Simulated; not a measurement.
# Rh3Hf3Ni4Mg4, a composed functional: a self-consistent calculation at fixed positions

Program: an electronic-structure code (development build), plane waves with its own PAW datasets. The cell is a stack of two films. It was generated, and needn't be a real material.

## Input

Lengths are in Å, energies in eV and positions fractional. Keys for the starting density, mixing and convergence are left out.

```yaml
crystal:
  lattice:
    - [3.100946, -0.009043, -0.011343]
    - [0.009043, -3.113524, 0.005703]
    - [-0.081504, -0.04098, 22.584026]
  atoms:
    - { symbol: Rh, position: [0.29228, 0.525165, 0.116332] }
    - { symbol: Rh, position: [0.347634, 0.494314, 0.277193] }
    - { symbol: Rh, position: [0.33068, 0.514404, 0.432396] }
    - { symbol: Hf, position: [0.8043, 0.015631, 0.040459] }
    - { symbol: Hf, position: [0.853384, 0.034878, 0.19857] }
    - { symbol: Hf, position: [0.759927, 0.019275, 0.352519] }
    - { symbol: Ni, position: [0.157289, 0.551614, 0.578959] }
    - { symbol: Ni, position: [0.161827, 0.595895, 0.699186] }
    - { symbol: Ni, position: [0.155016, 0.565738, 0.817606] }
    - { symbol: Ni, position: [0.15783, 0.558037, 0.944917] }
    - { symbol: Mg, position: [0.658154, 0.064708, 0.522613] }
    - { symbol: Mg, position: [0.689939, 0.110562, 0.63688] }
    - { symbol: Mg, position: [0.656096, 0.117562, 0.761176] }
    - { symbol: Mg, position: [0.669196, 0.085279, 0.882602] }
kpoints:
  mp_grid: { grid: [6, 6, 1], shift: [0.5, 0.5, 0.0] }
magnetization:
  spin_polarized: false
scf:
  occupations: { method: methfessel_paxton, width: 0.0115 }
  lower_state_search: "off"
hamiltonian:
  pseudopotentials: { kind: paw }
  xc: { exchange: r2scan, correlation: pbesol }
basis:
  ecutwfc: 500
```

## Result

- Free energy: -97620.0392 eV per cell, -6972.8599 eV per atom (its zero depends on the PAW datasets)
- Energy extrapolated to zero smearing: -97620.0392 eV per cell
- Valence electrons: 241
- k-points at the start of the run: 18
- Spin: not polarised

Electrons near each atom are the smooth valence density's integral over a sphere (radii in Å: Rh 1.40, Hf 1.40, Ni 1.38, Mg 1.40). The spheres may overlap, only waves up to 11 Å⁻¹ are summed, and the values aren't ionic charges.

| Atom | Electrons |
|---|---|
| Rh 1 | 16.45 |
| Rh 2 | 16.53 |
| Rh 3 | 16.23 |
| Hf 4 | 23.92 |
| Hf 5 | 24.04 |
| Hf 6 | 24.09 |
| Ni 7 | 17.74 |
| Ni 8 | 17.66 |
| Ni 9 | 17.66 |
| Ni 10 | 17.49 |
| Mg 11 | 9.27 |
| Mg 12 | 9.44 |
| Mg 13 | 9.43 |
| Mg 14 | 9.29 |

Long-wave Fourier components of the smooth valence density, as its integral over the cell times exp(-iG·r), in electrons:

| h k l | d, Å | Re | Im |
|---|---|---|---|
| 0 0 1 | 22.584 | 6.58 | -12.9 |
| 0 0 2 | 11.292 | -11.3 | -3.78 |
| 0 0 3 | 7.528 | 10.8 | -1.54 |
| 0 0 4 | 5.646 | -8.01 | -9.87 |
| 0 0 5 | 4.517 | 14.6 | 5.75 |
| 0 0 6 | 3.764 | -3.69 | -19.7 |
| 0 0 7 | 3.226 | -9.14 | -1.76 |
| 0 1 0 | 3.114 | -7.11 | 1.31 |
| 1 0 0 | 3.101 | 19.4 | -2.28 |
| 0 1 1 | 3.086 | -1.45 | -28.4 |
| 0 1 -1 | 3.083 | 17.9 | 32.9 |
| 1 0 -1 | 3.075 | -10.2 | -3.91 |
| 1 0 1 | 3.069 | 42.9 | 14.5 |
| 0 1 2 | 3.004 | -0.10 | -1.55 |

This state isn't known to be the ground state.
